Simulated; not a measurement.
# Se6Sb5B2, PBE: a self-consistent calculation at fixed positions

Program: an electronic-structure code (development build), plane waves with its own PAW datasets. The cell is a known structure type with other elements put in, at an estimated volume. It was generated, and needn't be a real material.

## Input

Lengths are in Å, energies in eV and positions fractional. Keys for the starting density, mixing and convergence are left out.

```yaml
crystal:
  lattice:
    - [7.386322, 0.0, 0.0]
    - [-3.693161, 6.396746, 0.0]
    - [0.0, 0.0, 6.267899]
  atoms:
    - { symbol: Se, position: [0.2551, 0.0, 0.2545] }
    - { symbol: Se, position: [0.7449, 0.7449, 0.7455] }
    - { symbol: Se, position: [0.0, 0.2551, 0.2545] }
    - { symbol: Se, position: [0.2551, 0.0, 0.7455] }
    - { symbol: Se, position: [0.7449, 0.7449, 0.2545] }
    - { symbol: Se, position: [0.0, 0.2551, 0.7455] }
    - { symbol: Sb, position: [0.3333, 0.6667, 0.5] }
    - { symbol: Sb, position: [0.6667, 0.3333, 0.5] }
    - { symbol: Sb, position: [0.0, 0.5968, 0.0] }
    - { symbol: Sb, position: [0.5968, 0.0, 0.0] }
    - { symbol: Sb, position: [0.4032, 0.4032, 0.0] }
    - { symbol: B, position: [0.0, 0.0, 0.0] }
    - { symbol: B, position: [0.0, 0.0, 0.5] }
kpoints:
  mp_grid: { grid: [3, 3, 3], shift: [0.0, 0.0, 0.0] }
magnetization:
  spin_polarized: false
scf:
  occupations: { method: fermi_dirac, width: 0.0174 }
  lower_state_search: "off"
hamiltonian:
  pseudopotentials: { kind: paw }
  xc: pbe
basis:
  ecutwfc: 420
```

## Result

- Free energy: -65539.9464 eV per cell, -5041.5343 eV per atom (its zero depends on the PAW datasets)
- Energy extrapolated to zero smearing: -65539.9396 eV per cell
- Valence electrons: 177
- k-points at the start of the run: 8
- Spin: not polarised

Electrons near each atom are the smooth valence density's integral over a sphere (radii in Å: Se 1.40, Sb 1.40, B 1.15). The spheres may overlap, only waves up to 11 Å⁻¹ are summed, and the values aren't ionic charges.

| Atom | Electrons |
|---|---|
| Se 1 | 14.88 |
| Se 2 | 14.88 |
| Se 3 | 14.88 |
| Se 4 | 14.88 |
| Se 5 | 14.88 |
| Se 6 | 14.88 |
| Sb 7 | 12.85 |
| Sb 8 | 12.85 |
| Sb 9 | 12.87 |
| Sb 10 | 12.87 |
| Sb 11 | 12.88 |
| B 12 | 2.39 |
| B 13 | 2.39 |

Long-wave Fourier components of the smooth valence density, as its integral over the cell times exp(-iG·r), in electrons:

| h k l | d, Å | Re | Im |
|---|---|---|---|
| 1 0 0 | 6.397 | 10.7 | 0.00 |
| 0 1 0 | 6.397 | 10.7 | 0.00 |
| 1 -1 0 | 6.397 | 10.7 | 0.00 |
| 0 0 1 | 6.268 | 10.5 | 0.00 |
| 0 1 1 | 4.477 | 3.35 | 0.00 |
| 0 1 -1 | 4.477 | 3.35 | 0.00 |
| 1 0 1 | 4.477 | 3.35 | 0.00 |
| 1 0 -1 | 4.477 | 3.35 | 0.00 |
| 1 -1 1 | 4.477 | 3.37 | 0.00 |
| 1 -1 -1 | 4.477 | 3.37 | 0.00 |
| 1 1 0 | 3.693 | -15.2 | -28.9 |
| 2 -1 0 | 3.693 | -15.2 | 28.9 |
| 1 -2 0 | 3.693 | -15.2 | -28.9 |
| 2 0 0 | 3.198 | -13.3 | 0.00 |

This state isn't known to be the ground state.
